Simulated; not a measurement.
# O12Fe2Ni4, PBE +U: a self-consistent calculation at fixed positions

Program: an electronic-structure code (development build), plane waves with its own PAW datasets. The cell is a known structure type with other elements put in, at an estimated volume. It was generated, and needn't be a real material.

## Input

Lengths are in Å, energies in eV and positions fractional. Keys for the starting density, mixing and convergence are left out.

```yaml
crystal:
  lattice:
    - [4.4207612, 1.68660581, 0.0]
    - [-4.4207612, 5.05981544, 0.0]
    - [2.31008463, 0.0, -5.84950659]
  atoms:
    - { symbol: O, position: [0.4675, 0.5275, 0.716] }
    - { symbol: O, position: [0.9675, 0.0275, 0.716] }
    - { symbol: O, position: [0.0575, 0.9975, 0.284] }
    - { symbol: O, position: [0.5575, 0.4975, 0.284] }
    - { symbol: O, position: [0.0435, 0.6595, 0.432] }
    - { symbol: O, position: [0.5435, 0.1595, 0.432] }
    - { symbol: O, position: [0.4675, 0.8515, 0.568] }
    - { symbol: O, position: [0.9675, 0.3515, 0.568] }
    - { symbol: O, position: [0.0035, 0.6995, 0.891] }
    - { symbol: O, position: [0.5035, 0.1995, 0.891] }
    - { symbol: O, position: [0.0475, 0.3515, 0.109] }
    - { symbol: O, position: [0.5475, 0.8515, 0.109] }
    - { symbol: Fe, position: [0.0, 0.0, 0.0] }
    - { symbol: Fe, position: [0.5, 0.5, 0.0] }
    - { symbol: Ni, position: [0.222, 0.604, 0.653] }
    - { symbol: Ni, position: [0.722, 0.104, 0.653] }
    - { symbol: Ni, position: [0.295, 0.913, 0.347] }
    - { symbol: Ni, position: [0.795, 0.413, 0.347] }
kpoints:
  mp_grid: { grid: [4, 3, 3], shift: [0.0, 0.5, 0.0] }
magnetization:
  spin_polarized: true
scf:
  occupations: { method: fermi_dirac }
hamiltonian:
  pseudopotentials: { kind: paw }
  xc: pbe
  hubbard:
    projectors: all-electron-ortho-atomic
    sites: [{ species: Ni, l: d, u_eff: 2.39 }]
basis:
  ecutwfc: 420
```

## Result

- Free energy: -39099.9629 eV per cell, -2172.2202 eV per atom (its zero depends on the PAW datasets)
- Energy extrapolated to zero smearing: -39099.7690 eV per cell
- Valence electrons: 176
- k-points at the start of the run: 19
- Spin: collinear
- Total spin moment of the cell: about 5.6 μB

Electrons near each atom are the smooth valence density's integral over a sphere (radii in Å: O 0.95, Fe 1.40, Ni 1.38). The spheres may overlap, only waves up to 11 Å⁻¹ are summed, and the values aren't ionic charges. The spin moments are the program's own, from other spheres that don't overlap.

| Atom | Electrons | Spin moment, μB |
|---|---|---|
| O 1 | 5.73 | 0.06 |
| O 2 | 5.73 | 0.06 |
| O 3 | 5.73 | 0.06 |
| O 4 | 5.73 | 0.06 |
| O 5 | 5.70 | 0.01 |
| O 6 | 5.70 | 0.01 |
| O 7 | 5.70 | 0.01 |
| O 8 | 5.70 | 0.01 |
| O 9 | 5.70 | 0.04 |
| O 10 | 5.70 | 0.04 |
| O 11 | 5.70 | 0.04 |
| O 12 | 5.70 | 0.04 |
| Fe 13 | 15.97 | 2.52 |
| Fe 14 | 15.97 | 2.52 |
| Ni 15 | 20.30 | -0.12 |
| Ni 16 | 20.30 | -0.12 |
| Ni 17 | 20.30 | -0.12 |
| Ni 18 | 20.30 | -0.12 |

Long-wave Fourier components of the smooth valence density, as its integral over the cell times exp(-iG·r), in electrons:

| h k l | d, Å | Re | Im |
|---|---|---|---|
| 0 0 1 | 5.849 | -16.7 | 0.00 |
| 1 -1 1 | 4.158 | 21.6 | 0.00 |
| 1 -1 0 | 4.112 | -21.5 | 0.00 |
| 1 1 0 | 3.121 | 43.4 | -1.09 |
| 0 2 0 | 3.121 | 43.4 | -1.09 |
| 1 -1 2 | 2.949 | 72.1 | 0.00 |
| 1 1 1 | 2.928 | -39.1 | 11.0 |
| 0 2 -1 | 2.928 | -39.1 | 11.0 |
| 0 0 2 | 2.925 | 2.81 | 0.00 |
| 1 -1 -1 | 2.900 | 77.7 | 0.00 |
| 1 1 -1 | 2.607 | 48.0 | -3.14 |
| 0 2 1 | 2.607 | 48.0 | -3.14 |
| 0 2 -2 | 2.300 | 16.2 | 3.18 |
| 1 1 2 | 2.300 | 16.2 | 3.18 |

This state isn't known to be the ground state.
